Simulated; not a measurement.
# Sn4Sb4P, PBE: a self-consistent calculation at fixed positions

Program: an electronic-structure code (development build), plane waves with its own PAW datasets. The cell is a crystal's, with a point defect. It was generated, and needn't be a real material.

## Input

Lengths are in Å, energies in eV and positions fractional. Keys for the starting density, mixing and convergence are left out.

```yaml
crystal:
  lattice:
    - [6.22085, 0.019897, 0.097072]
    - [0.087214, 6.283142, 0.055288]
    - [0.164592, 0.121705, 6.08164]
  atoms:
    - { symbol: Sn, position: [0.997705, 0.999176, 0.997619] }
    - { symbol: Sn, position: [0.500764, 0.496004, 0.994656] }
    - { symbol: Sn, position: [0.003099, 0.50355, 0.512491] }
    - { symbol: Sn, position: [0.516374, 0.007563, 0.520112] }
    - { symbol: Sb, position: [0.501301, 0.497758, 0.502423] }
    - { symbol: Sb, position: [0.991927, 0.995783, 0.497943] }
    - { symbol: Sb, position: [0.497063, 0.993345, 0.999566] }
    - { symbol: Sb, position: [0.98603, 0.492997, 0.006301] }
    - { symbol: P, position: [0.724957, 0.760586, 0.219797] }
kpoints:
  mp_grid: { grid: [3, 3, 3], shift: [0.0, 0.0, 0.0] }
magnetization:
  spin_polarized: false
scf:
  occupations: { method: fermi_dirac }
  lower_state_search: "off"
hamiltonian:
  pseudopotentials: { kind: paw }
  xc: pbe
basis:
  ecutwfc: 420
```

## Result

- Free energy: -50788.3747 eV per cell, -5643.1527 eV per atom (its zero depends on the PAW datasets)
- Energy extrapolated to zero smearing: -50788.3209 eV per cell
- Valence electrons: 121
- k-points at the start of the run: 14
- Spin: not polarised

Electrons near each atom are the smooth valence density's integral over a sphere (radii in Å: Sn 1.40, Sb 1.40, P 1.39). The spheres may overlap, only waves up to 11 Å⁻¹ are summed, and the values aren't ionic charges.

| Atom | Electrons |
|---|---|
| Sn 1 | 12.23 |
| Sn 2 | 12.23 |
| Sn 3 | 12.17 |
| Sn 4 | 12.22 |
| Sb 5 | 13.11 |
| Sb 6 | 13.09 |
| Sb 7 | 13.21 |
| Sb 8 | 13.13 |
| P 9 | 4.81 |

Long-wave Fourier components of the smooth valence density, as its integral over the cell times exp(-iG·r), in electrons:

| h k l | d, Å | Re | Im |
|---|---|---|---|
| 0 1 0 | 6.280 | 0.25 | 3.51 |
| 1 0 0 | 6.215 | -0.58 | 6.74 |
| 0 0 1 | 6.077 | 0.80 | -1.24 |
| 1 1 0 | 4.454 | -2.84 | 0.92 |
| 1 0 1 | 4.440 | 2.66 | -0.98 |
| 0 1 1 | 4.431 | 3.13 | 0.73 |
| 1 -1 0 | 4.383 | 2.96 | 0.80 |
| 0 1 -1 | 4.306 | -2.84 | 0.19 |
| 1 0 -1 | 4.256 | -3.03 | 1.02 |
| 1 1 1 | 3.682 | -4.32 | -2.88 |
| 1 -1 1 | 3.572 | -2.45 | -4.20 |
| 1 -1 -1 | 3.538 | -3.34 | 2.56 |
| 1 1 -1 | 3.509 | -3.26 | -5.46 |
| 0 2 0 | 3.140 | 68.4 | 1.93 |

This state isn't known to be the ground state.
